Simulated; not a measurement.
# IrMn3N, ωPBEh: a self-consistent calculation at fixed positions

Program: an electronic-structure code (development build), plane waves with its own PAW datasets. The cell is a known structure type with other elements put in, then strained and with its atoms displaced. It was generated, and needn't be a real material.

## Input

Lengths are in Å, energies in eV and positions fractional. Keys for the starting density, mixing and convergence are left out.

```yaml
crystal:
  lattice:
    - [3.895168, 0.036101, -0.013299]
    - [0.036101, 3.89034, 0.013523]
    - [-0.013299, 0.013523, 3.873716]
  atoms:
    - { symbol: Ir, position: [0.983833, 0.99623, 0.003951], spin: 1.0 }
    - { symbol: Mn, position: [0.019683, 0.528405, 0.517997], spin: -4.5 }
    - { symbol: Mn, position: [0.502017, 0.960355, 0.535449], spin: 4.5 }
    - { symbol: Mn, position: [0.481349, 0.503024, 0.968758], spin: -4.5 }
    - { symbol: "N", position: [0.458946, 0.488319, 0.527203] }
kpoints:
  mp_grid: { grid: [5, 5, 5], shift: [0, 0, 0] }
magnetization:
  spin_polarized: true
scf:
  occupations: { method: fermi_dirac }
hamiltonian:
  pseudopotentials: { kind: paw }
  xc: wpbeh
basis:
  ecutwfc: 420
```

## Result

- Free energy: -24005.8869 eV per cell, -4801.1774 eV per atom (its zero depends on the PAW datasets)
- Energy extrapolated to zero smearing: -24005.8647 eV per cell
- Valence electrons: 67
- k-points at the start of the run: 63
- Spin: collinear
- Total spin moment of the cell: about -3.8 μB

Electrons near each atom are the smooth valence density's integral over a sphere (radii in Å: Ir 1.40, Mn 1.40, N 1.02). The spheres may overlap, only waves up to 11 Å⁻¹ are summed, and the values aren't ionic charges. The spin moments are the program's own, from other spheres that don't overlap.

| Atom | Electrons | Spin moment, μB |
|---|---|---|
| Ir 1 | 16.10 | -0.18 |
| Mn 2 | 15.28 | -2.94 |
| Mn 3 | 15.09 | 3.11 |
| Mn 4 | 15.30 | -2.92 |
| N 5 | 5.49 | 0.02 |

Long-wave Fourier components of the smooth valence density, as its integral over the cell times exp(-iG·r), in electrons:

| h k l | d, Å | Re | Im |
|---|---|---|---|
| 1 0 0 | 3.895 | -3.37 | -2.47 |
| 0 1 0 | 3.890 | -3.60 | 5.28 |
| 0 0 1 | 3.874 | -3.24 | 6.66 |
| 1 1 0 | 2.778 | 2.95 | 3.84 |
| 1 0 -1 | 2.756 | 1.91 | 5.45 |
| 0 1 1 | 2.755 | 2.19 | -5.14 |
| 1 0 1 | 2.737 | 2.86 | -2.02 |
| 0 1 -1 | 2.735 | 3.60 | -1.78 |
| 1 -1 0 | 2.727 | 2.57 | 4.62 |
| 1 1 1 | 2.258 | 28.4 | -0.53 |
| 1 1 -1 | 2.257 | 28.7 | 1.07 |
| 1 -1 -1 | 2.240 | 29.3 | 0.31 |
| 1 -1 1 | 2.220 | 27.5 | -1.32 |
| 2 0 0 | 1.947 | 28.5 | 1.82 |

This state isn't known to be the ground state.
